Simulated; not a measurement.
# BaMnO3, a composed functional: a self-consistent calculation at fixed positions

Program: an electronic-structure code (development build), plane waves with its own PAW datasets. The cell is a known structure type with other elements put in, at an estimated volume. It was generated, and needn't be a real material.

## Input

Lengths are in Å, energies in eV and positions fractional. Keys for the starting density, mixing and convergence are left out.

```yaml
crystal:
  lattice:
    - [-3.9561287, 0.0, 0.0]
    - [0.0, -2.81529658, 2.82273762]
    - [0.0, 2.81529658, 2.82273762]
  atoms:
    - { symbol: Ba, position: [0.0, 0.0, 0.0] }
    - { symbol: Mn, position: [0.5, 0.5169, 0.5169], spin: 4.5 }
    - { symbol: O, position: [0.0, 0.401, 0.401] }
    - { symbol: O, position: [0.5, 0.9926, 0.5046] }
    - { symbol: O, position: [0.5, 0.5046, 0.9926] }
kpoints:
  mp_grid: { grid: [3, 3, 3], shift: [0, 0, 0] }
magnetization:
  spin_polarized: true
scf:
  occupations: { method: fermi_dirac }
hamiltonian:
  pseudopotentials: { kind: paw }
  xc:
    exchange: pbe
    correlation: pbe
    exx: { coeff: 0.143, omega: 0.168 }
basis:
  ecutwfc: 420
```

## Result

The hybrid ran on the mesh above. Its free energy and density were then corrected to a 5×5×5 mesh, by adding the change that a PBE run showed between the two meshes.

- Free energy: -11554.4581 eV per cell, -2310.8916 eV per atom (its zero depends on the PAW datasets)
- Valence electrons: 43
- k-points at the start of the run: 8
- Spin: collinear
- Total spin moment of the cell: about 3.0 μB

Electrons near each atom are the smooth valence density's integral over a sphere (radii in Å: Ba 1.40, Mn 1.40, O 0.95). The spheres may overlap, only waves up to 11 Å⁻¹ are summed, and the values aren't ionic charges. The spin moments are the program's own, from other spheres that don't overlap.

| Atom | Electrons | Spin moment, μB |
|---|---|---|
| Ba 1 | 7.53 | 0.00 |
| Mn 2 | 14.87 | 2.78 |
| O 3 | 5.64 | -0.20 |
| O 4 | 5.67 | 0.01 |
| O 5 | 5.67 | 0.01 |

Long-wave Fourier components of the smooth valence density, as the integral over the cell of the density times exp(-iG·r), in electrons:

| h k l | d, Å | Re | Im |
|---|---|---|---|
| 0 0 1 | 3.987 | -10.5 | -1.35 |
| 0 1 0 | 3.987 | -10.5 | -1.35 |
| 1 0 0 | 3.956 | -11.6 | 0.00 |
| 0 1 1 | 2.823 | 5.36 | 1.85 |
| 0 1 -1 | 2.815 | 8.46 | 0.00 |
| 1 0 1 | 2.808 | 9.22 | -3.88 |
| 1 0 -1 | 2.808 | 9.22 | 3.88 |
| 1 1 0 | 2.808 | 9.22 | -3.88 |
| 1 -1 0 | 2.808 | 9.22 | 3.88 |
| 1 1 1 | 2.298 | 1.83 | 5.39 |
| 1 -1 -1 | 2.298 | 1.83 | -5.39 |
| 1 1 -1 | 2.294 | 4.01 | 0.00 |
| 1 -1 1 | 2.294 | 4.01 | 0.00 |
| 0 0 2 | 1.993 | 15.1 | 1.38 |

This state isn't known to be the ground state. The atoms' spin moments are those before the correction to the finer mesh.
